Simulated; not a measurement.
# NaCd4P3, r2SCAN with spin-orbit coupling: a self-consistent calculation at fixed positions

Program: an electronic-structure code (development build), plane waves with its own PAW datasets. The cell is a known structure type with other elements put in, at an estimated volume. It was generated, and needn't be a real material.

## Input

Lengths are in Å, energies in eV and positions fractional. Keys for the starting density, mixing and convergence are left out.

```yaml
crystal:
  lattice:
    - [2.21864, 3.84279, 0.0]
    - [-2.21864, 3.84279, 0.0]
    - [0.0, -2.56186, 11.183348]
  atoms:
    - { symbol: Na, position: [0.5, 0.5, 0.5] }
    - { symbol: Cd, position: [0.09568, 0.09568, 0.28704] }
    - { symbol: Cd, position: [0.90432, 0.90432, 0.71296] }
    - { symbol: Cd, position: [0.29908, 0.29908, 0.89724] }
    - { symbol: Cd, position: [0.70092, 0.70092, 0.10276] }
    - { symbol: P, position: [0.22053, 0.22053, 0.66159] }
    - { symbol: P, position: [0.77947, 0.77947, 0.33841] }
    - { symbol: P, position: [0.0, 0.0, 0.0] }
kpoints:
  mp_grid: { grid: [5, 5, 2], shift: [0.0, 0.0, 0.0] }
magnetization:
  noncollinear: true
  spin_orbit: true
scf:
  occupations: { method: fermi_dirac }
hamiltonian:
  pseudopotentials: { kind: paw_fr }
  xc: r2scan
basis:
  ecutwfc: 500
```

## Result

- Free energy: -36807.7054 eV per cell, -4600.9632 eV per atom (its zero depends on the PAW datasets)
- Energy extrapolated to zero smearing: -36807.7000 eV per cell
- Valence electrons: 104
- k-points at the start of the run: 18
- Spin: spinor wavefunctions, with every site's spin moment under 0.01 μB

Electrons near each atom are the smooth valence density's integral over a sphere (radii in Å: Na 1.40, Cd 1.40, P 1.39). The spheres may overlap, only waves up to 11 Å⁻¹ are summed, and the values aren't ionic charges.

| Atom | Electrons |
|---|---|
| Na 1 | 8.20 |
| Cd 2 | 18.72 |
| Cd 3 | 18.72 |
| Cd 4 | 18.66 |
| Cd 5 | 18.66 |
| P 6 | 4.45 |
| P 7 | 4.45 |
| P 8 | 4.38 |

Long-wave Fourier components of the smooth valence density, as its integral over the cell times exp(-iG·r), in electrons:

| h k l | d, Å | Re | Im |
|---|---|---|---|
| 0 0 1 | 11.183 | 13.0 | 0.00 |
| 0 0 2 | 5.592 | -13.3 | 0.00 |
| 0 1 0 | 3.818 | 12.6 | 0.00 |
| 1 1 -1 | 3.818 | 12.6 | 0.00 |
| 1 0 0 | 3.818 | 12.6 | 0.00 |
| 0 1 -1 | 3.746 | -9.04 | 0.00 |
| 1 1 0 | 3.746 | -9.04 | 0.00 |
| 1 0 -1 | 3.746 | -9.04 | 0.00 |
| 0 0 3 | 3.728 | 9.48 | 0.00 |
| 0 1 1 | 3.494 | 0.97 | 0.00 |
| 1 1 -2 | 3.494 | 0.97 | 0.00 |
| 1 0 1 | 3.494 | 0.97 | 0.00 |
| 0 1 -2 | 3.335 | -58.2 | 0.00 |
| 1 1 1 | 3.335 | -58.2 | 0.00 |

This state isn't known to be the ground state.
